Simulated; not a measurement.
# Cu2Se2Pb2O2, PBE +U: a self-consistent calculation at fixed positions

Program: an electronic-structure code (development build), plane waves with its own PAW datasets. The cell is a known structure type with other elements put in, then strained and with its atoms displaced. It was generated, and needn't be a real material.

## Input

Lengths are in Å, energies in eV and positions fractional. Keys for the starting density, mixing and convergence are left out.

```yaml
crystal:
  lattice:
    - [4.35507, -0.015051, 0.005025]
    - [-0.015051, 4.281669, -0.012501]
    - [0.011367, -0.028277, 9.67431]
  atoms:
    - { symbol: Cu, position: [0.749872, 0.262189, 0.491661] }
    - { symbol: Cu, position: [0.259058, 0.75364, 0.512132] }
    - { symbol: Se, position: [0.245753, 0.271386, 0.345036] }
    - { symbol: Se, position: [0.743837, 0.771484, 0.650329] }
    - { symbol: Pb, position: [0.262822, 0.763236, 0.001392] }
    - { symbol: Pb, position: [0.75939, 0.222961, 0.000551] }
    - { symbol: O, position: [0.265224, 0.273325, 0.927618] }
    - { symbol: O, position: [0.728915, 0.756948, 0.065269] }
kpoints:
  mp_grid: { grid: [4, 4, 2], shift: [0.0, 0.5, 0.0] }
magnetization:
  spin_polarized: true
scf:
  occupations: { method: fermi_dirac, width: 0.0506 }
hamiltonian:
  pseudopotentials: { kind: paw }
  xc: pbe
  hubbard:
    projectors: all-electron-ortho-atomic
    sites: [{ species: Cu, l: d, u_eff: 2.3 }]
basis:
  ecutwfc: 420
```

## Result

- Free energy: -49131.2154 eV per cell, -6141.4019 eV per atom (its zero depends on the PAW datasets)
- Energy extrapolated to zero smearing: -49131.1960 eV per cell
- Valence electrons: 110
- k-points at the start of the run: 16
- Spin: collinear, with every site's spin moment under 0.01 μB

Electrons near each atom are the smooth valence density's integral over a sphere (radii in Å: Cu 1.40, Se 1.40, Pb 1.40, O 0.95). The spheres may overlap, only waves up to 11 Å⁻¹ are summed, and the values aren't ionic charges.

| Atom | Electrons |
|---|---|
| Cu 1 | 18.26 |
| Cu 2 | 18.27 |
| Se 3 | 14.86 |
| Se 4 | 14.89 |
| Pb 5 | 12.17 |
| Pb 6 | 12.17 |
| O 7 | 5.63 |
| O 8 | 5.69 |

Long-wave Fourier components of the smooth valence density, as its integral over the cell times exp(-iG·r), in electrons:

| h k l | d, Å | Re | Im |
|---|---|---|---|
| 0 0 1 | 9.674 | -17.9 | 0.26 |
| 0 0 2 | 4.837 | 52.3 | -1.01 |
| 1 0 0 | 4.355 | -2.49 | 0.00 |
| 0 1 0 | 4.282 | 1.06 | 0.19 |
| 1 0 1 | 3.975 | -14.5 | -0.95 |
| 1 0 -1 | 3.968 | 14.1 | 0.41 |
| 0 1 -1 | 3.924 | 20.7 | -2.48 |
| 0 1 1 | 3.907 | -15.3 | 2.32 |
| 1 0 2 | 3.240 | 22.8 | 2.01 |
| 1 0 -2 | 3.233 | -26.1 | 0.11 |
| 0 0 3 | 3.225 | 11.1 | 1.88 |
| 0 1 -2 | 3.215 | -31.1 | 4.76 |
| 0 1 2 | 3.197 | 33.0 | -2.76 |
| 1 -1 0 | 3.064 | -13.5 | 5.72 |

This state isn't known to be the ground state.
